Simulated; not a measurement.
# Cs2Zr2Cu2S6, r2SCAN: a self-consistent calculation at fixed positions

Program: an electronic-structure code (development build), plane waves with its own PAW datasets. The cell is a known structure type with other elements put in, at an estimated volume. It was generated, and needn't be a real material.

## Input

Lengths are in Å, energies in eV and positions fractional. Keys for the starting density, mixing and convergence are left out.

```yaml
crystal:
  lattice:
    - [3.784548, 0.0, 0.0]
    - [1.892274, -7.680121, 0.0]
    - [0.0, 0.0, -9.904985]
  atoms:
    - { symbol: Cs, position: [0.74457, 0.51086, 0.75] }
    - { symbol: Cs, position: [0.25543, 0.48914, 0.25] }
    - { symbol: Zr, position: [0.0, 0.0, 0.0] }
    - { symbol: Zr, position: [0.0, 0.0, 0.5] }
    - { symbol: Cu, position: [0.46521, 0.06958, 0.75] }
    - { symbol: Cu, position: [0.53479, 0.93042, 0.25] }
    - { symbol: S, position: [0.38538, 0.22924, 0.9511] }
    - { symbol: S, position: [0.61462, 0.77076, 0.4511] }
    - { symbol: S, position: [0.61462, 0.77076, 0.0489] }
    - { symbol: S, position: [0.38538, 0.22924, 0.5489] }
    - { symbol: S, position: [0.05833, 0.88334, 0.75] }
    - { symbol: S, position: [0.94167, 0.11666, 0.25] }
kpoints:
  mp_grid: { grid: [5, 3, 2], shift: [0.0, 0.5, 0.5] }
magnetization:
  spin_polarized: false
scf:
  occupations: { method: fermi_dirac }
  lower_state_search: "off"
hamiltonian:
  pseudopotentials: { kind: paw }
  xc: r2scan
basis:
  ecutwfc: 500
```

## Result

- Free energy: -38477.1666 eV per cell, -3206.4305 eV per atom (its zero depends on the PAW datasets)
- Energy extrapolated to zero smearing: -38477.1643 eV per cell
- Valence electrons: 116
- k-points at the start of the run: 8
- Spin: not polarised

Electrons near each atom are the smooth valence density's integral over a sphere (radii in Å: Cs 1.40, Zr 1.40, Cu 1.40, S 1.32). The spheres may overlap, only waves up to 11 Å⁻¹ are summed, and the values aren't ionic charges.

| Atom | Electrons |
|---|---|
| Cs 1 | 6.70 |
| Cs 2 | 6.70 |
| Zr 3 | 9.86 |
| Zr 4 | 9.86 |
| Cu 5 | 18.72 |
| Cu 6 | 18.72 |
| S 7 | 5.42 |
| S 8 | 5.42 |
| S 9 | 5.42 |
| S 10 | 5.42 |
| S 11 | 5.47 |
| S 12 | 5.47 |

Long-wave Fourier components of the smooth valence density, as its integral over the cell times exp(-iG·r), in electrons:

| h k l | d, Å | Re | Im |
|---|---|---|---|
| 0 1 0 | 7.680 | 49.7 | 0.00 |
| 0 1 1 | 6.069 | 13.3 | 0.00 |
| 0 1 -1 | 6.069 | -13.3 | 0.00 |
| 0 0 2 | 4.952 | -22.3 | 0.00 |
| 0 1 2 | 4.162 | -8.47 | 0.00 |
| 0 1 -2 | 4.162 | -8.47 | 0.00 |
| 0 2 0 | 3.840 | 30.3 | 0.00 |
| 1 0 0 | 3.675 | -21.0 | 0.00 |
| 1 1 0 | 3.675 | -21.0 | 0.00 |
| 0 2 1 | 3.580 | 19.3 | 0.00 |
| 0 2 -1 | 3.580 | -19.3 | 0.00 |
| 1 0 1 | 3.445 | 4.00 | 0.00 |
| 1 0 -1 | 3.445 | -4.00 | 0.00 |
| 1 1 1 | 3.445 | -4.00 | 0.00 |

This state isn't known to be the ground state.
